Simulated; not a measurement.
# S8Al4Cu4, PBE: a self-consistent calculation at fixed positions

Program: an electronic-structure code (development build), plane waves with its own PAW datasets. The cell is a slab in vacuum. It was generated, and needn't be a real material.

## Input

Lengths are in Å, energies in eV and positions fractional. Keys for the starting density, mixing and convergence are left out.

```yaml
crystal:
  lattice:
    - [5.324764, 0.0, 0.0]
    - [-0.069213, 5.293668, 0.0]
    - [0.0, 0.0, 25.5663844]
  atoms:
    - { symbol: S, position: [0.700967, 0.70588, 0.4734547] }
    - { symbol: S, position: [0.20894, 0.208998, 0.67627002] }
    - { symbol: S, position: [0.681232, 0.18776, 0.37215915] }
    - { symbol: S, position: [0.190396, 0.682597, 0.57752352] }
    - { symbol: S, position: [0.212391, 0.172535, 0.47354776] }
    - { symbol: S, position: [0.713215, 0.667264, 0.67557615] }
    - { symbol: S, position: [0.220671, 0.693331, 0.37572812] }
    - { symbol: S, position: [0.732099, 0.17079, 0.57319254] }
    - { symbol: Al, position: [0.42896, 0.434142, 0.32380911] }
    - { symbol: Al, position: [0.964865, 0.938249, 0.52249348] }
    - { symbol: Al, position: [0.446946, 0.927561, 0.42248894] }
    - { symbol: Al, position: [0.966243, 0.431542, 0.62746424] }
    - { symbol: Cu, position: [0.938765, 0.934679, 0.32372998] }
    - { symbol: Cu, position: [0.483217, 0.437199, 0.52221358] }
    - { symbol: Cu, position: [0.949547, 0.439142, 0.42242959] }
    - { symbol: Cu, position: [0.495756, 0.914299, 0.62427701] }
kpoints:
  mp_grid: { grid: [4, 4, 1], shift: [0.5, 0.0, 0.0] }
magnetization:
  spin_polarized: false
scf:
  occupations: { method: fermi_dirac }
hamiltonian:
  pseudopotentials: { kind: paw }
  xc: pbe
basis:
  ecutwfc: 420
efield:
  axis: 3
  dipole_correction: true
```

## Result

- Free energy: -35872.8935 eV per cell, -2242.0558 eV per atom (its zero depends on the PAW datasets)
- Energy extrapolated to zero smearing: -35872.7585 eV per cell
- Valence electrons: 136
- k-points at the start of the run: 8
- Spin: not polarised

Electrons near each atom are the smooth valence density's integral over a sphere (radii in Å: S 1.32, Al 1.40, Cu 1.40). The spheres may overlap, only waves up to 11 Å⁻¹ are summed, and the values aren't ionic charges.

| Atom | Electrons |
|---|---|
| S 1 | 5.63 |
| S 2 | 5.19 |
| S 3 | 5.56 |
| S 4 | 5.52 |
| S 5 | 5.58 |
| S 6 | 5.25 |
| S 7 | 5.65 |
| S 8 | 5.58 |
| Al 9 | 2.13 |
| Al 10 | 2.67 |
| Al 11 | 2.81 |
| Al 12 | 2.72 |
| Cu 13 | 18.23 |
| Cu 14 | 18.67 |
| Cu 15 | 18.66 |
| Cu 16 | 18.65 |

Long-wave Fourier components of the smooth valence density, as its integral over the cell times exp(-iG·r), in electrons:

| h k l | d, Å | Re | Im |
|---|---|---|---|
| 0 0 1 | 25.566 | -102 | -5.64 |
| 0 0 2 | 12.783 | 30.2 | 4.18 |
| 0 0 3 | 8.522 | 21.0 | 2.37 |
| 0 0 4 | 6.392 | -23.9 | -5.19 |
| 1 0 0 | 5.324 | -2.03 | 8.80 |
| 0 1 0 | 5.294 | -1.21 | 2.65 |
| 1 0 1 | 5.213 | 14.2 | -36.4 |
| 1 0 -1 | 5.213 | -0.51 | 26.0 |
| 0 1 1 | 5.184 | 8.67 | 2.32 |
| 0 1 -1 | 5.184 | 12.2 | 1.83 |
| 0 0 5 | 5.113 | -0.38 | -0.44 |
| 1 0 2 | 4.915 | -23.5 | 39.1 |
| 1 0 -2 | 4.915 | -6.38 | -43.0 |
| 0 1 2 | 4.891 | -22.4 | -20.4 |

This state isn't known to be the ground state.
